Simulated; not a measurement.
# Ga2As2, a composed functional: a self-consistent calculation at fixed positions

Program: an electronic-structure code (development build), plane waves with its own PAW datasets. The cell is strained, with displaced atoms. It was generated, and needn't be a real material.

## Input

Lengths are in Å, energies in eV and positions fractional. Keys for the starting density, mixing and convergence are left out.

```yaml
crystal:
  lattice:
    - [-2.854773, -0.079093, 2.813489]
    - [2.844397, 0.005906, 2.803113]
    - [0.084999, 5.624549, -0.073187]
  atoms:
    - { symbol: Ga, position: [0.025187, 0.011509, 0.015529] }
    - { symbol: Ga, position: [0.511189, 0.518505, 0.504602] }
    - { symbol: As, position: [0.993515, 0.508645, 0.230191] }
    - { symbol: As, position: [0.493551, 0.997291, 0.758859] }
kpoints:
  mp_grid: { grid: [3, 3, 2], shift: [0, 0, 0] }
magnetization:
  spin_polarized: false
scf:
  occupations: { method: fermi_dirac }
hamiltonian:
  pseudopotentials: { kind: paw }
  xc:
    exchange: pbe
    correlation: pbe
    exx: { coeff: 0.254, omega: 0.102 }
basis:
  ecutwfc: 420
```

## Result

The hybrid ran on the mesh above. Its free energy and density were then corrected to a 5×5×3 mesh, by adding the change that a PBE run showed between the two meshes.

- Free energy: -17283.0856 eV per cell, -4320.7714 eV per atom (its zero depends on the PAW datasets)
- Valence electrons: 56
- k-points at the start of the run: 10
- Spin: not polarised

Electrons near each atom are the smooth valence density's integral over a sphere (radii in Å: Ga 1.40, As 1.40). The spheres may overlap, only waves up to 11 Å⁻¹ are summed, and the values aren't ionic charges.

| Atom | Electrons |
|---|---|
| Ga 1 | 12.23 |
| Ga 2 | 12.03 |
| As 3 | 14.29 |
| As 4 | 14.24 |

Long-wave Fourier components of the smooth valence density, as its integral over the cell times exp(-iG·r), in electrons:

| h k l | d, Å | Re | Im |
|---|---|---|---|
| 0 0 1 | 5.621 | 2.31 | -0.68 |
| 1 0 0 | 4.005 | -0.10 | -0.90 |
| 0 1 0 | 3.993 | 0.05 | 1.29 |
| 1 0 -1 | 3.325 | 19.0 | 20.5 |
| 0 1 1 | 3.259 | 18.4 | 18.3 |
| 0 1 -1 | 3.251 | 17.7 | -21.7 |
| 1 0 1 | 3.203 | 20.0 | -24.1 |
| 1 -1 0 | 2.849 | -1.84 | -1.48 |
| 0 0 2 | 2.811 | -1.60 | -3.49 |
| 1 1 0 | 2.808 | -2.14 | -4.00 |
| 1 -1 -1 | 2.572 | -0.95 | -0.56 |
| 1 1 -1 | 2.538 | -2.21 | 0.23 |
| 1 -1 1 | 2.511 | -2.34 | -1.83 |
| 1 1 1 | 2.486 | -1.19 | -0.93 |

This state isn't known to be the ground state.
